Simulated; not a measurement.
# Zr2Si4, r2SCAN: a self-consistent calculation at fixed positions

Program: an electronic-structure code (development build), plane waves with its own PAW datasets. The cell matches entry 1010265 of the Crystallography Open Database, at 0.997 times its volume per atom.

## Input

Lengths are in Å, energies in eV and positions fractional. Keys for the starting density, mixing and convergence are left out.

```yaml
crystal:
  lattice:
    - [1.85781637, 7.29642396, 0.0]
    - [1.85781637, -7.29642396, 0.0]
    - [0.0, 0.0, -3.66569143]
  atoms:
    - { symbol: Zr, position: [0.106, 0.894, 0.75] }
    - { symbol: Zr, position: [0.894, 0.106, 0.25] }
    - { symbol: Si, position: [0.75, 0.25, 0.75] }
    - { symbol: Si, position: [0.25, 0.75, 0.25] }
    - { symbol: Si, position: [0.355, 0.645, 0.75] }
    - { symbol: Si, position: [0.645, 0.355, 0.25] }
kpoints:
  mp_grid: { grid: [5, 5, 5], shift: [0.0, 0.0, 0.5] }
magnetization:
  spin_polarized: false
scf:
  occupations: { method: fermi_dirac }
  lower_state_search: "off"
hamiltonian:
  pseudopotentials: { kind: paw }
  xc: r2scan
basis:
  ecutwfc: 500
```

## Result

- Free energy: -10945.3719 eV per cell, -1824.2287 eV per atom (its zero depends on the PAW datasets)
- Energy extrapolated to zero smearing: -10945.3150 eV per cell
- Valence electrons: 40
- k-points at the start of the run: 27
- Spin: not polarised

Electrons near each atom are the smooth valence density's integral over a sphere (radii in Å: Zr 1.40, Si 1.40). The spheres may overlap, only waves up to 11 Å⁻¹ are summed, and the values aren't ionic charges.

| Atom | Electrons |
|---|---|
| Zr 1 | 10.23 |
| Zr 2 | 10.23 |
| Si 3 | 4.08 |
| Si 4 | 4.08 |
| Si 5 | 3.94 |
| Si 6 | 3.94 |

Long-wave Fourier components of the smooth valence density, as its integral over the cell times exp(-iG·r), in electrons:

| h k l | d, Å | Re | Im |
|---|---|---|---|
| 1 -1 0 | 7.296 | -3.14 | 0.00 |
| 2 -2 0 | 3.648 | -12.7 | 0.00 |
| 0 1 0 | 3.601 | 9.16 | 0.00 |
| 1 0 0 | 3.601 | 9.16 | 0.00 |
| 1 -1 1 | 3.276 | 10.0 | 0.00 |
| 1 -1 -1 | 3.276 | -10.0 | 0.00 |
| 1 -2 0 | 2.953 | -3.12 | 0.00 |
| 2 -1 0 | 2.953 | -3.12 | 0.00 |
| 2 -2 1 | 2.586 | 4.81 | 0.00 |
| 2 -2 -1 | 2.586 | -4.81 | 0.00 |
| 0 1 1 | 2.569 | -5.70 | 0.00 |
| 0 1 -1 | 2.569 | 5.70 | 0.00 |
| 1 0 1 | 2.569 | 5.70 | 0.00 |
| 1 0 -1 | 2.569 | -5.70 | 0.00 |

This state isn't known to be the ground state.
